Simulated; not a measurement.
# Ag4Sb4S8, PBE: a self-consistent calculation at fixed positions

Program: an electronic-structure code (development build), plane waves with its own PAW datasets. The cell is disordered. It was generated, and needn't be a real material.

## Input

Lengths are in Å, energies in eV and positions fractional. Keys for the starting density, mixing and convergence are left out.

```yaml
crystal:
  lattice:
    - [7.903882, -1.814402, 0.917841]
    - [0.643954, 7.592505, -0.16694]
    - [-1.782897, -1.729884, 6.314293]
  atoms:
    - { symbol: Ag, position: [0.368755, 0.004487, 0.697684] }
    - { symbol: Ag, position: [0.706449, 0.084767, 0.501428] }
    - { symbol: Ag, position: [0.637008, 0.361734, 0.235016] }
    - { symbol: Ag, position: [0.420752, 0.690606, 0.268507] }
    - { symbol: Sb, position: [0.927715, 0.06753, 0.129154] }
    - { symbol: Sb, position: [0.492712, 0.437158, 0.81984] }
    - { symbol: Sb, position: [0.059303, 0.794498, 0.349468] }
    - { symbol: Sb, position: [0.206986, 0.672749, 0.849015] }
    - { symbol: S, position: [0.327987, 0.061871, 0.285253] }
    - { symbol: S, position: [0.157151, 0.455974, 0.40813] }
    - { symbol: S, position: [0.605513, 0.749214, 0.678993] }
    - { symbol: S, position: [0.565469, 0.950979, 0.056956] }
    - { symbol: S, position: [0.88348, 0.620215, 0.61497] }
    - { symbol: S, position: [0.028472, 0.08317, 0.733726] }
    - { symbol: S, position: [0.264276, 0.280193, 0.053908] }
    - { symbol: S, position: [0.845238, 0.553712, 0.976067] }
kpoints:
  mp_grid: { grid: [3, 3, 3], shift: [0.5, 0.5, 0.0] }
magnetization:
  spin_polarized: false
scf:
  occupations: { method: fermi_dirac }
  lower_state_search: "off"
hamiltonian:
  pseudopotentials: { kind: paw }
  xc: pbe
basis:
  ecutwfc: 420
```

## Result

- Free energy: -63509.5277 eV per cell, -3969.3455 eV per atom (its zero depends on the PAW datasets)
- Energy extrapolated to zero smearing: -63509.3641 eV per cell
- Valence electrons: 184
- k-points at the start of the run: 14
- Spin: not polarised

Electrons near each atom are the smooth valence density's integral over a sphere (radii in Å: Ag 1.40, Sb 1.40, S 1.32). The spheres may overlap, only waves up to 11 Å⁻¹ are summed, and the values aren't ionic charges.

| Atom | Electrons |
|---|---|
| Ag 1 | 17.86 |
| Ag 2 | 17.79 |
| Ag 3 | 17.79 |
| Ag 4 | 17.84 |
| Sb 5 | 12.76 |
| Sb 6 | 12.82 |
| Sb 7 | 12.81 |
| Sb 8 | 12.82 |
| S 9 | 5.02 |
| S 10 | 5.01 |
| S 11 | 5.03 |
| S 12 | 5.03 |
| S 13 | 5.00 |
| S 14 | 5.03 |
| S 15 | 5.03 |
| S 16 | 5.02 |

Long-wave Fourier components of the smooth valence density, as the integral over the cell of the density times exp(-iG·r), in electrons:

| h k l | d, Å | Re | Im |
|---|---|---|---|
| 1 0 0 | 7.995 | -26.0 | -5.68 |
| 0 1 0 | 7.162 | 11.7 | 8.46 |
| 0 0 1 | 6.413 | -6.07 | -12.8 |
| 1 -1 0 | 5.882 | -16.5 | -5.98 |
| 0 1 -1 | 5.762 | -15.5 | -9.36 |
| 1 0 -1 | 5.394 | -13.6 | -3.87 |
| 1 1 0 | 4.916 | 37.0 | 9.58 |
| 1 -1 1 | 4.708 | 26.3 | -2.22 |
| 1 0 1 | 4.686 | 16.3 | -13.0 |
| 1 1 -1 | 4.641 | 6.18 | 20.6 |
| 0 1 1 | 4.170 | -19.3 | 1.44 |
| 1 -1 -1 | 4.038 | 9.48 | 2.82 |
| 2 0 0 | 3.998 | 6.68 | 1.51 |
| 2 -1 0 | 3.791 | 5.07 | 3.95 |

This state isn't known to be the ground state.
